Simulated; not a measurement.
# ICd, r2SCAN: a self-consistent calculation at fixed positions

Program: an electronic-structure code (development build), plane waves with its own PAW datasets. The cell is a known structure type with other elements put in, at an estimated volume. It was generated, and needn't be a real material.

## Input

Lengths are in Å, energies in eV and positions fractional. Keys for the starting density, mixing and convergence are left out.

```yaml
crystal:
  lattice:
    - [3.861416, 0.0, 0.0]
    - [0.0, 3.861416, 0.0]
    - [0.0, 0.0, 3.861416]
  atoms:
    - { symbol: I, position: [0.0, 0.0, 0.0] }
    - { symbol: Cd, position: [0.5, 0.5, 0.5] }
kpoints:
  mp_grid: { grid: [5, 5, 5], shift: [0.5, 0.5, 0.5] }
magnetization:
  spin_polarized: false
scf:
  occupations: { method: methfessel_paxton, width: 0.0221 }
  lower_state_search: "off"
hamiltonian:
  pseudopotentials: { kind: paw }
  xc: r2scan
basis:
  ecutwfc: 500
```

## Result

- Free energy: -15796.4145 eV per cell, -7898.2072 eV per atom (its zero depends on the PAW datasets)
- Energy extrapolated to zero smearing: -15796.4144 eV per cell
- Valence electrons: 37
- k-points at the start of the run: 10
- Spin: not polarised

Electrons near each atom are the smooth valence density's integral over a sphere (radii in Å: I 1.40, Cd 1.40). The spheres may overlap, only waves up to 11 Å⁻¹ are summed, and the values aren't ionic charges.

| Atom | Electrons |
|---|---|
| I 1 | 15.07 |
| Cd 2 | 18.57 |

Long-wave Fourier components of the smooth valence density, as its integral over the cell times exp(-iG·r), in electrons:

| h k l | d, Å | Re | Im |
|---|---|---|---|
| 0 0 1 | 3.861 | -3.29 | 0.00 |
| 0 1 0 | 3.861 | -3.29 | 0.00 |
| 1 0 0 | 3.861 | -3.29 | 0.00 |
| 0 1 1 | 2.730 | 21.8 | 0.00 |
| 0 1 -1 | 2.730 | 21.8 | 0.00 |
| 1 0 1 | 2.730 | 21.8 | 0.00 |
| 1 0 -1 | 2.730 | 21.8 | 0.00 |
| 1 1 0 | 2.730 | 21.8 | 0.00 |
| 1 -1 0 | 2.730 | 21.8 | 0.00 |
| 1 1 1 | 2.229 | -3.13 | 0.00 |
| 1 1 -1 | 2.229 | -3.13 | 0.00 |
| 1 -1 1 | 2.229 | -3.13 | 0.00 |
| 1 -1 -1 | 2.229 | -3.13 | 0.00 |
| 0 0 2 | 1.931 | 15.0 | 0.00 |

This state isn't known to be the ground state.
